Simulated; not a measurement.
# YTe, r2SCAN with spin-orbit coupling: a self-consistent calculation at fixed positions

Program: an electronic-structure code (development build), plane waves with its own PAW datasets. The cell is a known structure type with other elements put in, then strained and with its atoms displaced. It was generated, and needn't be a real material.

## Input

Lengths are in Å, energies in eV and positions fractional. Keys for the starting density, mixing and convergence are left out.

```yaml
crystal:
  lattice:
    - [-0.049678, 3.170073, 3.147583]
    - [3.104902, -0.047619, 3.145525]
    - [3.07045, 3.133561, -0.013167]
  atoms:
    - { symbol: "Y", position: [0.980521, 0.977426, 0.016119] }
    - { symbol: Te, position: [0.505947, 0.516307, 0.534994] }
kpoints:
  mp_grid: { grid: [5, 5, 5], shift: [0.5, 0.5, 0.5] }
magnetization:
  noncollinear: true
  spin_orbit: true
scf:
  occupations: { method: cold, width: 0.0101 }
hamiltonian:
  pseudopotentials: { kind: paw_fr }
  xc: r2scan
basis:
  ecutwfc: 500
```

## Result

- Free energy: -10841.2850 eV per cell, -5420.6425 eV per atom (its zero depends on the PAW datasets)
- Energy extrapolated to zero smearing: -10841.2850 eV per cell
- Valence electrons: 27
- k-points at the start of the run: 63
- Spin: spinor wavefunctions, with every site's spin moment under 0.01 μB

Electrons near each atom are the smooth valence density's integral over a sphere (radii in Å: Y 1.40, Te 1.40). The spheres may overlap, only waves up to 11 Å⁻¹ are summed, and the values aren't ionic charges.

| Atom | Electrons |
|---|---|
| Y 1 | 8.82 |
| Te 2 | 14.29 |

Long-wave Fourier components of the smooth valence density, as its integral over the cell times exp(-iG·r), in electrons:

| h k l | d, Å | Re | Im |
|---|---|---|---|
| 1 0 0 | 3.668 | -4.71 | 1.21 |
| 0 1 0 | 3.664 | -4.68 | 2.05 |
| 0 0 1 | 3.611 | -4.41 | 1.76 |
| 1 1 1 | 3.591 | -3.98 | 4.90 |
| 1 0 1 | 3.175 | 15.1 | -2.38 |
| 1 1 0 | 3.153 | 15.0 | 0.09 |
| 0 1 1 | 3.112 | 14.6 | -2.83 |
| 1 -1 0 | 2.253 | 10.4 | 0.39 |
| 0 1 -1 | 2.241 | 10.3 | 1.65 |
| 2 1 1 | 2.233 | 9.71 | -1.68 |
| 1 0 -1 | 2.220 | 10.1 | 2.00 |
| 1 2 1 | 2.209 | 9.34 | -2.01 |
| 1 1 2 | 2.193 | 9.02 | -3.48 |
| 1 -1 1 | 1.925 | -2.91 | 0.48 |

This state isn't known to be the ground state.
